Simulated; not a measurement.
# Au3Y, PBE: a self-consistent calculation at fixed positions

Program: an electronic-structure code (development build), plane waves with its own PAW datasets. The cell is a known structure type with other elements put in, at an estimated volume. It was generated, and needn't be a real material.

## Input

Lengths are in Å, energies in eV and positions fractional. Keys for the starting density, mixing and convergence are left out.

```yaml
crystal:
  lattice:
    - [4.268049, 0.0, 0.0]
    - [0.0, 4.268049, 0.0]
    - [0.0, 0.0, 4.268049]
  atoms:
    - { symbol: Au, position: [0.0, 0.5, 0.5] }
    - { symbol: Au, position: [0.5, 0.0, 0.5] }
    - { symbol: Au, position: [0.5, 0.5, 0.0] }
    - { symbol: "Y", position: [0.0, 0.0, 0.0] }
kpoints:
  mp_grid: { grid: [4, 4, 4], shift: [0.0, 0.0, 0.0] }
magnetization:
  spin_polarized: false
scf:
  occupations: { method: fermi_dirac, width: 0.0474 }
  lower_state_search: "off"
hamiltonian:
  pseudopotentials: { kind: paw }
  xc: pbe
basis:
  ecutwfc: 420
```

## Result

- Free energy: -43298.9608 eV per cell, -10824.7402 eV per atom (its zero depends on the PAW datasets)
- Energy extrapolated to zero smearing: -43298.9534 eV per cell
- Valence electrons: 68
- k-points at the start of the run: 10
- Spin: not polarised

Electrons near each atom are the smooth valence density's integral over a sphere (radii in Å: Au 1.40, Y 1.40). The spheres may overlap, only waves up to 11 Å⁻¹ are summed, and the values aren't ionic charges.

| Atom | Electrons |
|---|---|
| Au 1 | 17.88 |
| Au 2 | 17.88 |
| Au 3 | 17.88 |
| Y 4 | 8.89 |

Long-wave Fourier components of the smooth valence density, as the integral over the cell of the density times exp(-iG·r), in electrons:

| h k l | d, Å | Re | Im |
|---|---|---|---|
| 0 0 1 | 4.268 | -7.62 | 0.00 |
| 0 1 0 | 4.268 | -7.62 | 0.00 |
| 1 0 0 | 4.268 | -7.62 | 0.00 |
| 0 1 1 | 3.018 | -6.52 | 0.00 |
| 0 1 -1 | 3.018 | -6.52 | 0.00 |
| 1 0 1 | 3.018 | -6.52 | 0.00 |
| 1 0 -1 | 3.018 | -6.52 | 0.00 |
| 1 1 0 | 3.018 | -6.52 | 0.00 |
| 1 -1 0 | 3.018 | -6.52 | 0.00 |
| 1 1 1 | 2.464 | 32.6 | 0.00 |
| 1 1 -1 | 2.464 | 32.6 | 0.00 |
| 1 -1 1 | 2.464 | 32.6 | 0.00 |
| 1 -1 -1 | 2.464 | 32.6 | 0.00 |
| 0 0 2 | 2.134 | 26.6 | 0.00 |

This state isn't known to be the ground state.
